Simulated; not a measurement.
# Mg2O3, r2SCAN: a self-consistent calculation at fixed positions

Program: an electronic-structure code (development build), plane waves with its own PAW datasets. The cell is a known structure type with other elements put in, at an estimated volume. It was generated, and needn't be a real material.

## Input

Lengths are in Å, energies in eV and positions fractional. Keys for the starting density, mixing and convergence are left out.

```yaml
crystal:
  lattice:
    - [3.407374, 0.0, 0.0]
    - [-1.703687, 2.950872, 0.0]
    - [0.0, 0.0, 5.306139]
  atoms:
    - { symbol: Mg, position: [0.3333, 0.6667, 0.25] }
    - { symbol: Mg, position: [0.6667, 0.3333, 0.75] }
    - { symbol: O, position: [0.25, 0.25, 0.0] }
    - { symbol: O, position: [0.75, 0.0, 0.0] }
    - { symbol: O, position: [0.0, 0.75, 0.0] }
kpoints:
  mp_grid: { grid: [6, 6, 4], shift: [0.0, 0.0, 0.0] }
magnetization:
  spin_polarized: false
scf:
  occupations: { method: fermi_dirac }
  lower_state_search: "off"
hamiltonian:
  pseudopotentials: { kind: paw }
  xc: r2scan
basis:
  ecutwfc: 500
```

## Result

- Free energy: -5546.6805 eV per cell, -1109.3361 eV per atom (its zero depends on the PAW datasets)
- Energy extrapolated to zero smearing: -5546.6513 eV per cell
- Valence electrons: 38
- k-points at the start of the run: 47
- Spin: not polarised

Electrons near each atom are the smooth valence density's integral over a sphere (radii in Å: Mg 1.40, O 0.95). The spheres may overlap, only waves up to 11 Å⁻¹ are summed, and the values aren't ionic charges.

| Atom | Electrons |
|---|---|
| Mg 1 | 10.18 |
| Mg 2 | 10.18 |
| O 3 | 6.02 |
| O 4 | 6.02 |
| O 5 | 6.02 |

Long-wave Fourier components of the smooth valence density, as its integral over the cell times exp(-iG·r), in electrons:

| h k l | d, Å | Re | Im |
|---|---|---|---|
| 0 0 1 | 5.306 | 16.1 | 0.00 |
| 1 -1 0 | 2.951 | -2.96 | 0.00 |
| 1 0 0 | 2.951 | -2.95 | 0.00 |
| 0 1 0 | 2.951 | -2.95 | 0.00 |
| 0 0 2 | 2.653 | -1.28 | 0.00 |
| 1 -1 1 | 2.579 | 15.1 | 0.00 |
| 1 -1 -1 | 2.579 | -7.82 | 0.00 |
| 0 1 1 | 2.579 | 15.1 | 0.00 |
| 0 1 -1 | 2.579 | -7.83 | 0.00 |
| 1 0 1 | 2.579 | -7.83 | 0.00 |
| 1 0 -1 | 2.579 | 15.1 | 0.00 |
| 1 -1 2 | 1.973 | 8.54 | 0.00 |
| 1 -1 -2 | 1.973 | 8.39 | 0.00 |
| 1 0 2 | 1.973 | 8.38 | 0.00 |

This state isn't known to be the ground state.
